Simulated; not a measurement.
# Cl2Au4, r2SCAN: a self-consistent calculation at fixed positions

Program: an electronic-structure code (development build), plane waves with its own PAW datasets. The cell is disordered. It was generated, and needn't be a real material.

## Input

Lengths are in Å, energies in eV and positions fractional. Keys for the starting density, mixing and convergence are left out.

```yaml
crystal:
  lattice:
    - [5.786285, -1.086351, 0.153812]
    - [0.536702, 4.058382, -0.591053]
    - [0.442343, 1.153752, 4.703834]
  atoms:
    - { symbol: Cl, position: [0.433968, 0.426201, 0.917578] }
    - { symbol: Cl, position: [0.268276, 0.928486, 0.805454] }
    - { symbol: Au, position: [0.665185, 0.916448, 0.063552] }
    - { symbol: Au, position: [0.038534, 0.496189, 0.17031] }
    - { symbol: Au, position: [0.498143, 0.345503, 0.423358] }
    - { symbol: Au, position: [0.899586, 0.938434, 0.544781] }
kpoints:
  mp_grid: { grid: [3, 5, 4], shift: [0.0, 0.0, 0.5] }
magnetization:
  spin_polarized: false
scf:
  occupations: { method: fermi_dirac }
  lower_state_search: "off"
hamiltonian:
  pseudopotentials: { kind: paw }
  xc: r2scan
basis:
  ecutwfc: 500
```

## Result

- Free energy: -54816.9118 eV per cell, -9136.1520 eV per atom (its zero depends on the PAW datasets)
- Energy extrapolated to zero smearing: -54816.8750 eV per cell
- Valence electrons: 90
- k-points at the start of the run: 30
- Spin: not polarised

Electrons near each atom are the smooth valence density's integral over a sphere (radii in Å: Cl 1.28, Au 1.40). The spheres may overlap, only waves up to 11 Å⁻¹ are summed, and the values aren't ionic charges.

| Atom | Electrons |
|---|---|
| Cl 1 | 6.47 |
| Cl 2 | 6.38 |
| Au 3 | 17.84 |
| Au 4 | 17.74 |
| Au 5 | 17.81 |
| Au 6 | 17.76 |

Long-wave Fourier components of the smooth valence density, as its integral over the cell times exp(-iG·r), in electrons:

| h k l | d, Å | Re | Im |
|---|---|---|---|
| 1 0 0 | 5.862 | -1.39 | 11.8 |
| 0 0 1 | 4.821 | -0.60 | -15.0 |
| 0 1 0 | 4.104 | 3.38 | 0.40 |
| 1 0 1 | 3.874 | 2.34 | -3.53 |
| 1 0 -1 | 3.590 | -6.37 | 0.66 |
| 1 -1 0 | 3.470 | 9.36 | 5.32 |
| 0 1 1 | 3.312 | -7.42 | 24.5 |
| 1 1 0 | 3.263 | -5.92 | 29.2 |
| 0 1 -1 | 2.967 | 1.85 | -5.00 |
| 2 0 0 | 2.931 | 18.5 | -1.00 |
| 1 1 1 | 2.884 | -15.8 | 4.15 |
| 1 -1 -1 | 2.883 | -23.9 | 6.69 |
| 1 -1 1 | 2.755 | -14.2 | 24.8 |
| 2 0 1 | 2.595 | -23.2 | -29.5 |

This state isn't known to be the ground state.
